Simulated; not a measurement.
# Ag4O4Ca4, PBE: a self-consistent calculation at fixed positions

Program: an electronic-structure code (development build), plane waves with its own PAW datasets. The cell is a known structure type with other elements put in, at an estimated volume. It was generated, and needn't be a real material.

## Input

Lengths are in Å, energies in eV and positions fractional. Keys for the starting density, mixing and convergence are left out.

```yaml
crystal:
  lattice:
    - [0.0, 0.0, 5.224449]
    - [4.618615, -4.618615, 2.612224]
    - [4.618615, 4.618615, -2.612224]
  atoms:
    - { symbol: Ag, position: [0.1457, 0.0, 0.2914] }
    - { symbol: Ag, position: [0.1457, 0.7086, 0.0] }
    - { symbol: Ag, position: [0.8543, 0.0, 0.7086] }
    - { symbol: Ag, position: [0.8543, 0.2914, 0.0] }
    - { symbol: O, position: [0.0, 0.2893, 0.2893] }
    - { symbol: O, position: [0.2893, 0.7107, 0.2893] }
    - { symbol: O, position: [0.0, 0.7107, 0.7107] }
    - { symbol: O, position: [0.7107, 0.2893, 0.7107] }
    - { symbol: Ca, position: [0.1837, 0.3163, 0.6837] }
    - { symbol: Ca, position: [0.5, 0.3163, 0.3163] }
    - { symbol: Ca, position: [0.8163, 0.6837, 0.3163] }
    - { symbol: Ca, position: [0.5, 0.6837, 0.6837] }
kpoints:
  mp_grid: { grid: [4, 3, 3], shift: [0.5, 0.5, 0.5] }
magnetization:
  spin_polarized: false
scf:
  occupations: { method: methfessel_paxton, width: 0.0117 }
  lower_state_search: "off"
hamiltonian:
  pseudopotentials: { kind: paw }
  xc: pbe
basis:
  ecutwfc: 420
```

## Result

- Free energy: -39898.3875 eV per cell, -3324.8656 eV per atom (its zero depends on the PAW datasets)
- Energy extrapolated to zero smearing: -39898.3874 eV per cell
- Valence electrons: 140
- k-points at the start of the run: 12
- Spin: not polarised

Electrons near each atom are the smooth valence density's integral over a sphere (radii in Å: Ag 1.40, O 0.95, Ca 1.40). The spheres may overlap, only waves up to 11 Å⁻¹ are summed, and the values aren't ionic charges.

| Atom | Electrons |
|---|---|
| Ag 1 | 18.71 |
| Ag 2 | 18.71 |
| Ag 3 | 18.71 |
| Ag 4 | 18.71 |
| O 5 | 5.77 |
| O 6 | 5.76 |
| O 7 | 5.77 |
| O 8 | 5.76 |
| Ca 9 | 8.44 |
| Ca 10 | 8.43 |
| Ca 11 | 8.44 |
| Ca 12 | 8.43 |

Long-wave Fourier components of the smooth valence density, as its integral over the cell times exp(-iG·r), in electrons:

| h k l | d, Å | Re | Im |
|---|---|---|---|
| 0 0 1 | 6.532 | 6.43 | 0.00 |
| 0 1 0 | 6.532 | 6.43 | 0.00 |
| 0 1 1 | 4.619 | -10.1 | 0.00 |
| 0 1 -1 | 4.619 | -10.1 | 0.00 |
| 1 0 -1 | 4.548 | 37.3 | 0.00 |
| 1 1 -1 | 4.548 | 37.3 | 0.00 |
| 1 0 0 | 4.548 | 37.3 | 0.00 |
| 1 1 0 | 4.548 | 37.3 | 0.00 |
| 0 0 2 | 3.266 | -28.5 | 0.00 |
| 0 2 0 | 3.266 | -28.5 | 0.00 |
| 1 0 -2 | 3.240 | -6.00 | 0.00 |
| 1 1 -2 | 3.240 | -6.01 | 0.00 |
| 1 2 0 | 3.240 | -6.00 | 0.00 |
| 1 2 -1 | 3.240 | -6.01 | 0.00 |

This state isn't known to be the ground state.
